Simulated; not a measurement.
# Cl2F8O4Si2, r2SCAN: a self-consistent calculation at fixed positions

Program: an electronic-structure code (development build), plane waves with its own PAW datasets. The cell is a known structure type with other elements put in, at an estimated volume. It was generated, and needn't be a real material.

## Input

Lengths are in Å, energies in eV and positions fractional. Keys for the starting density, mixing and convergence are left out.

```yaml
crystal:
  lattice:
    - [2.843352, 4.451942, 0.0]
    - [2.843352, -4.451942, 0.0]
    - [1.370298, 0.0, -9.737879]
  atoms:
    - { symbol: Cl, position: [0.92648, 0.07352, 0.75] }
    - { symbol: Cl, position: [0.07352, 0.92648, 0.25] }
    - { symbol: F, position: [0.3201, 0.2103, 0.9374] }
    - { symbol: F, position: [0.2103, 0.3201, 0.4374] }
    - { symbol: O, position: [0.7258, 0.1248, 0.6763] }
    - { symbol: O, position: [0.1248, 0.7258, 0.1763] }
    - { symbol: F, position: [0.5768, 0.6928, 0.9422] }
    - { symbol: F, position: [0.6928, 0.5768, 0.4422] }
    - { symbol: F, position: [0.5215, 0.3769, 0.131] }
    - { symbol: F, position: [0.3769, 0.5215, 0.631] }
    - { symbol: F, position: [0.8051, 0.4045, 0.932] }
    - { symbol: F, position: [0.4045, 0.8051, 0.432] }
    - { symbol: Si, position: [0.5559, 0.4209, 0.9848] }
    - { symbol: Si, position: [0.4209, 0.5559, 0.4848] }
    - { symbol: O, position: [0.0379, 0.8867, 0.701] }
    - { symbol: O, position: [0.8867, 0.0379, 0.201] }
kpoints:
  mp_grid: { grid: [4, 4, 2], shift: [0.5, 0.5, 0.5] }
magnetization:
  spin_polarized: false
scf:
  occupations: { method: methfessel_paxton, width: 0.0173 }
  lower_state_search: "off"
hamiltonian:
  pseudopotentials: { kind: paw }
  xc: r2scan
basis:
  ecutwfc: 500
```

## Result

- Free energy: -12190.3453 eV per cell, -761.8966 eV per atom (its zero depends on the PAW datasets)
- Energy extrapolated to zero smearing: -12190.3457 eV per cell
- Valence electrons: 102
- k-points at the start of the run: 10
- Spin: not polarised

Electrons near each atom are the smooth valence density's integral over a sphere (radii in Å: Cl 1.28, F 0.96, O 0.95, Si 1.40). The spheres may overlap, only waves up to 11 Å⁻¹ are summed, and the values aren't ionic charges.

| Atom | Electrons |
|---|---|
| Cl 1 | 8.42 |
| Cl 2 | 8.42 |
| F 3 | 6.97 |
| F 4 | 6.97 |
| O 5 | 5.92 |
| O 6 | 5.92 |
| F 7 | 6.96 |
| F 8 | 6.96 |
| F 9 | 6.96 |
| F 10 | 6.96 |
| F 11 | 6.96 |
| F 12 | 6.96 |
| Si 13 | 13.09 |
| Si 14 | 13.09 |
| O 15 | 5.90 |
| O 16 | 5.90 |

Long-wave Fourier components of the smooth valence density, as its integral over the cell times exp(-iG·r), in electrons:

| h k l | d, Å | Re | Im |
|---|---|---|---|
| 0 0 2 | 4.869 | 4.95 | 0.51 |
| 0 1 0 | 4.759 | -5.68 | -0.78 |
| 1 0 0 | 4.759 | -5.68 | -0.78 |
| 0 1 1 | 4.490 | 7.04 | -7.34 |
| 1 0 1 | 4.490 | -7.04 | 7.34 |
| 1 -1 0 | 4.452 | 22.3 | 0.00 |
| 0 1 -1 | 4.090 | -6.69 | -9.92 |
| 1 0 -1 | 4.090 | 6.69 | 9.92 |
| 1 -1 1 | 4.049 | -8.29 | -15.3 |
| 1 -1 -1 | 4.049 | 8.29 | -15.3 |
| 1 0 2 | 3.623 | -25.8 | -7.63 |
| 0 1 2 | 3.623 | -25.8 | -7.63 |
| 1 -1 2 | 3.285 | 3.33 | 1.13 |
| 1 -1 -2 | 3.285 | 3.33 | -1.13 |

This state isn't known to be the ground state.
